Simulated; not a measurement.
# Ce2Br4Se4, r2SCAN: a self-consistent calculation at fixed positions

Program: an electronic-structure code (development build), plane waves with its own PAW datasets. The cell is a known structure type with other elements put in, at an estimated volume. It was generated, and needn't be a real material.

## Input

Lengths are in Å, energies in eV and positions fractional. Keys for the starting density, mixing and convergence are left out.

```yaml
crystal:
  lattice:
    - [6.988448, 0.0, 0.0]
    - [3.494224, -6.124595, 0.0]
    - [2.761696, 0.0, -6.897762]
  atoms:
    - { symbol: Ce, position: [0.12712, 0.74576, 0.0] }
    - { symbol: Ce, position: [0.87288, 0.25424, 0.0] }
    - { symbol: Br, position: [0.98577, 0.5841, 0.76765] }
    - { symbol: Br, position: [0.43013, 0.5841, 0.23235] }
    - { symbol: Br, position: [0.01423, 0.4159, 0.23235] }
    - { symbol: Br, position: [0.56987, 0.4159, 0.76765] }
    - { symbol: Se, position: [0.8566, 0.0, 0.3304] }
    - { symbol: Se, position: [0.1434, 0.0, 0.6696] }
    - { symbol: Se, position: [0.65187, 0.0, 0.1345] }
    - { symbol: Se, position: [0.34813, 0.0, 0.8655] }
kpoints:
  mp_grid: { grid: [3, 3, 3], shift: [0.0, 0.0, 0.5] }
magnetization:
  spin_polarized: false
scf:
  occupations: { method: fermi_dirac }
  lower_state_search: standard
hamiltonian:
  pseudopotentials: { kind: paw }
  xc: r2scan
basis:
  ecutwfc: 500
```

## Result

- Free energy: -46276.4890 eV per cell, -4627.6489 eV per atom (its zero depends on the PAW datasets)
- Energy extrapolated to zero smearing: -46276.4798 eV per cell
- Valence electrons: 116
- k-points at the start of the run: 10
- Spin: not polarised

Electrons near each atom are the smooth valence density's integral over a sphere (radii in Å: Ce 1.40, Br 1.40, Se 1.40). The spheres may overlap, only waves up to 11 Å⁻¹ are summed, and the values aren't ionic charges.

| Atom | Electrons |
|---|---|
| Ce 1 | 9.45 |
| Ce 2 | 9.45 |
| Br 3 | 6.12 |
| Br 4 | 6.12 |
| Br 5 | 6.12 |
| Br 6 | 6.12 |
| Se 7 | 15.07 |
| Se 8 | 15.07 |
| Se 9 | 15.08 |
| Se 10 | 15.08 |

Long-wave Fourier components of the smooth valence density, as its integral over the cell times exp(-iG·r), in electrons:

| h k l | d, Å | Re | Im |
|---|---|---|---|
| 0 0 1 | 6.898 | 27.2 | 0.00 |
| 0 1 0 | 6.125 | 37.2 | 0.00 |
| 1 0 0 | 5.733 | 14.5 | 0.00 |
| 1 1 0 | 5.733 | 14.5 | 0.00 |
| 1 0 1 | 5.358 | 23.7 | 0.00 |
| 1 1 1 | 5.358 | 23.7 | 0.00 |
| 0 1 1 | 4.580 | 2.73 | 0.00 |
| 0 1 -1 | 4.580 | 2.73 | 0.00 |
| 1 0 -1 | 3.833 | -35.8 | 0.00 |
| 1 1 -1 | 3.833 | -35.8 | 0.00 |
| 1 0 2 | 3.508 | 3.83 | 0.00 |
| 1 1 2 | 3.508 | 3.83 | 0.00 |
| 2 1 1 | 3.475 | 5.68 | 0.00 |
| 1 2 0 | 3.456 | -8.68 | 0.00 |

This state isn't known to be the ground state.
